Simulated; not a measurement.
# TlBiS2, PBEsol: a self-consistent calculation at fixed positions

Program: an electronic-structure code (development build), plane waves with its own PAW datasets. The cell is strained, with displaced atoms. It was generated, and needn't be a real material.

## Input

Lengths are in Å, energies in eV and positions fractional. Keys for the starting density, mixing and convergence are left out.

```yaml
crystal:
  lattice:
    - [2.055828, 3.574574, 0.016298]
    - [-2.08777, 3.593015, 0.028056]
    - [-0.01024, -2.343706, 7.411993]
  atoms:
    - { symbol: Tl, position: [0.461553, 0.52483, 0.470411] }
    - { symbol: Bi, position: [0.992809, 0.060978, 0.023169] }
    - { symbol: S, position: [0.275801, 0.263649, 0.818049] }
    - { symbol: S, position: [0.788753, 0.714074, 0.222573] }
kpoints:
  mp_grid: { grid: [5, 5, 3], shift: [0.0, 0.5, 0.5] }
magnetization:
  spin_polarized: false
scf:
  occupations: { method: fermi_dirac }
  lower_state_search: "off"
hamiltonian:
  pseudopotentials: { kind: paw }
  xc: pbesol
basis:
  ecutwfc: 420
```

## Result

- Free energy: -25308.8787 eV per cell, -6327.2197 eV per atom (its zero depends on the PAW datasets)
- Energy extrapolated to zero smearing: -25308.8784 eV per cell
- Valence electrons: 40
- k-points at the start of the run: 38
- Spin: not polarised

Electrons near each atom are the smooth valence density's integral over a sphere (radii in Å: Tl 1.40, Bi 1.40, S 1.32). The spheres may overlap, only waves up to 11 Å⁻¹ are summed, and the values aren't ionic charges.

| Atom | Electrons |
|---|---|
| Tl 1 | 11.18 |
| Bi 2 | 12.69 |
| S 3 | 5.18 |
| S 4 | 5.30 |

Long-wave Fourier components of the smooth valence density, as its integral over the cell times exp(-iG·r), in electrons:

| h k l | d, Å | Re | Im |
|---|---|---|---|
| 0 0 1 | 7.426 | 4.85 | -4.38 |
| 0 0 2 | 3.713 | 11.2 | 1.76 |
| 0 1 0 | 3.561 | -0.58 | -2.18 |
| 1 1 -1 | 3.531 | -0.31 | -0.91 |
| 1 0 0 | 3.529 | 1.54 | -1.56 |
| 1 1 0 | 3.424 | 9.86 | -1.43 |
| 0 1 -1 | 3.415 | 9.80 | -5.94 |
| 1 0 -1 | 3.401 | 10.5 | 2.54 |
| 0 1 1 | 3.039 | 18.7 | -4.02 |
| 1 0 1 | 3.009 | 19.0 | 0.33 |
| 1 1 -2 | 2.997 | 19.1 | -1.68 |
| 1 1 1 | 2.809 | -1.54 | -4.61 |
| 1 0 -2 | 2.786 | -2.20 | 3.07 |
| 0 1 -2 | 2.786 | -0.14 | 1.87 |

This state isn't known to be the ground state.
